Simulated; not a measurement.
# Ca2H2Nb2, a composed functional: a self-consistent calculation at fixed positions

Program: an electronic-structure code (development build), plane waves with its own PAW datasets. The cell is a known structure type with other elements put in, at an estimated volume. It was generated, and needn't be a real material.

## Input

Lengths are in Å, energies in eV and positions fractional. Keys for the starting density, mixing and convergence are left out.

```yaml
crystal:
  lattice:
    - [3.500014, 0.0, 0.0]
    - [0.0, 3.500014, 0.0]
    - [0.0, 0.0, 7.176933]
  atoms:
    - { symbol: Ca, position: [0.0, 0.5, 0.14] }
    - { symbol: Ca, position: [0.5, 0.0, 0.86] }
    - { symbol: H, position: [0.0, 0.0, 0.0] }
    - { symbol: H, position: [0.5, 0.5, 0.0] }
    - { symbol: Nb, position: [0.0, 0.5, 0.67] }
    - { symbol: Nb, position: [0.5, 0.0, 0.33] }
kpoints:
  mp_grid: { grid: [5, 5, 3], shift: [0.5, 0.5, 0.0] }
magnetization:
  spin_polarized: false
scf:
  occupations: { method: fermi_dirac }
  lower_state_search: "off"
hamiltonian:
  pseudopotentials: { kind: paw }
  xc: { exchange: b88, correlation: pbe }
basis:
  ecutwfc: 420
```

## Result

- Free energy: -12802.5442 eV per cell, -2133.7574 eV per atom (its zero depends on the PAW datasets)
- Energy extrapolated to zero smearing: -12802.4084 eV per cell
- Valence electrons: 48
- k-points at the start of the run: 12
- Spin: not polarised

Electrons near each atom are the smooth valence density's integral over a sphere (radii in Å: Ca 1.40, H 0.66, Nb 1.40). The spheres may overlap, only waves up to 11 Å⁻¹ are summed, and the values aren't ionic charges.

| Atom | Electrons |
|---|---|
| Ca 1 | 9.10 |
| Ca 2 | 9.10 |
| H 3 | 0.72 |
| H 4 | 0.72 |
| Nb 5 | 11.18 |
| Nb 6 | 11.18 |

Long-wave Fourier components of the smooth valence density, as its integral over the cell times exp(-iG·r), in electrons:

| h k l | d, Å | Re | Im |
|---|---|---|---|
| 0 0 1 | 7.177 | 2.12 | 0.00 |
| 0 0 2 | 3.588 | -9.31 | 0.00 |
| 0 1 1 | 3.146 | 0.00 | -3.31 |
| 0 1 -1 | 3.146 | 0.00 | 3.31 |
| 1 0 1 | 3.146 | 0.00 | 3.31 |
| 1 0 -1 | 3.146 | 0.00 | -3.31 |
| 0 1 2 | 2.506 | 0.00 | 18.5 |
| 0 1 -2 | 2.506 | 0.00 | -18.5 |
| 1 0 2 | 2.506 | 0.00 | -18.5 |
| 1 0 -2 | 2.506 | 0.00 | 18.5 |
| 1 1 0 | 2.475 | -18.6 | 0.00 |
| 1 -1 0 | 2.475 | -18.6 | 0.00 |
| 0 0 3 | 2.392 | 3.42 | 0.00 |
| 1 1 1 | 2.340 | 0.22 | 0.00 |

This state isn't known to be the ground state.
